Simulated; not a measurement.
# O3PbTi, HSE06: a self-consistent calculation at fixed positions

Program: an electronic-structure code (development build), plane waves with its own PAW datasets. The cell is strained, with displaced atoms. It was generated, and needn't be a real material.

## Input

Lengths are in Å, energies in eV and positions fractional. Keys for the starting density, mixing and convergence are left out.

```yaml
crystal:
  lattice:
    - [3.8721573, -0.01095162, -0.00911993]
    - [-0.01095162, 3.91072158, 0.06666674]
    - [-0.00965934, 0.07060982, 4.22632548]
  atoms:
    - { symbol: O, position: [0.49833749, 0.00329201, 0.60866114] }
    - { symbol: O, position: [0.00218424, 0.4988136, 0.61544004] }
    - { symbol: O, position: [0.50249512, 0.50449411, 0.13944202] }
    - { symbol: Pb, position: [0.01221325, 0.9985549, 0.00085574] }
    - { symbol: Ti, position: [0.49870789, 0.50328195, 0.52583342], spin: 1.0 }
kpoints:
  mp_grid: { grid: [3, 3, 3], shift: [0, 0, 0] }
magnetization:
  spin_polarized: true
scf:
  occupations: { method: fermi_dirac, width: 0.1098 }
hamiltonian:
  pseudopotentials: { kind: paw }
  xc: hse06
basis:
  ecutwfc: 420
```

## Result

The hybrid ran on the mesh above. Its free energy and density were then corrected to a 5×5×4 mesh, by adding the change that a PBE run showed between the two meshes.

- Free energy: -16114.6936 eV per cell, -3222.9387 eV per atom (its zero depends on the PAW datasets)
- Valence electrons: 44
- k-points at the start of the run: 14
- Spin: collinear, with every site's spin moment under 0.01 μB

Electrons near each atom are the smooth valence density's integral over a sphere (radii in Å: O 0.95, Pb 1.40, Ti 1.40). The spheres may overlap, only waves up to 11 Å⁻¹ are summed, and the values aren't ionic charges.

| Atom | Electrons |
|---|---|
| O 1 | 5.75 |
| O 2 | 5.76 |
| O 3 | 5.83 |
| Pb 4 | 11.79 |
| Ti 5 | 12.45 |

Long-wave Fourier components of the smooth valence density, as the integral over the cell of the density times exp(-iG·r), in electrons:

| h k l | d, Å | Re | Im |
|---|---|---|---|
| 0 0 1 | 4.224 | -3.71 | 4.12 |
| 0 1 0 | 3.909 | -4.31 | 0.26 |
| 1 0 0 | 3.872 | -4.34 | -0.82 |
| 0 1 1 | 2.919 | 11.3 | 2.21 |
| 1 0 -1 | 2.861 | 11.1 | -2.72 |
| 1 0 1 | 2.848 | 11.3 | 2.00 |
| 0 1 -1 | 2.822 | 10.7 | -1.94 |
| 1 -1 0 | 2.759 | 9.15 | -0.38 |
| 1 1 0 | 2.743 | 9.10 | -0.65 |
| 1 -1 -1 | 2.339 | 7.85 | 6.24 |
| 1 1 1 | 2.323 | 7.65 | -7.21 |
| 1 -1 1 | 2.282 | 7.62 | -7.18 |
| 1 1 -1 | 2.280 | 7.74 | 6.18 |
| 0 0 2 | 2.112 | 9.95 | -11.4 |

This state isn't known to be the ground state. A hybrid can settle in a wrong state on a partly filled d or f shell, so these values are doubtful.
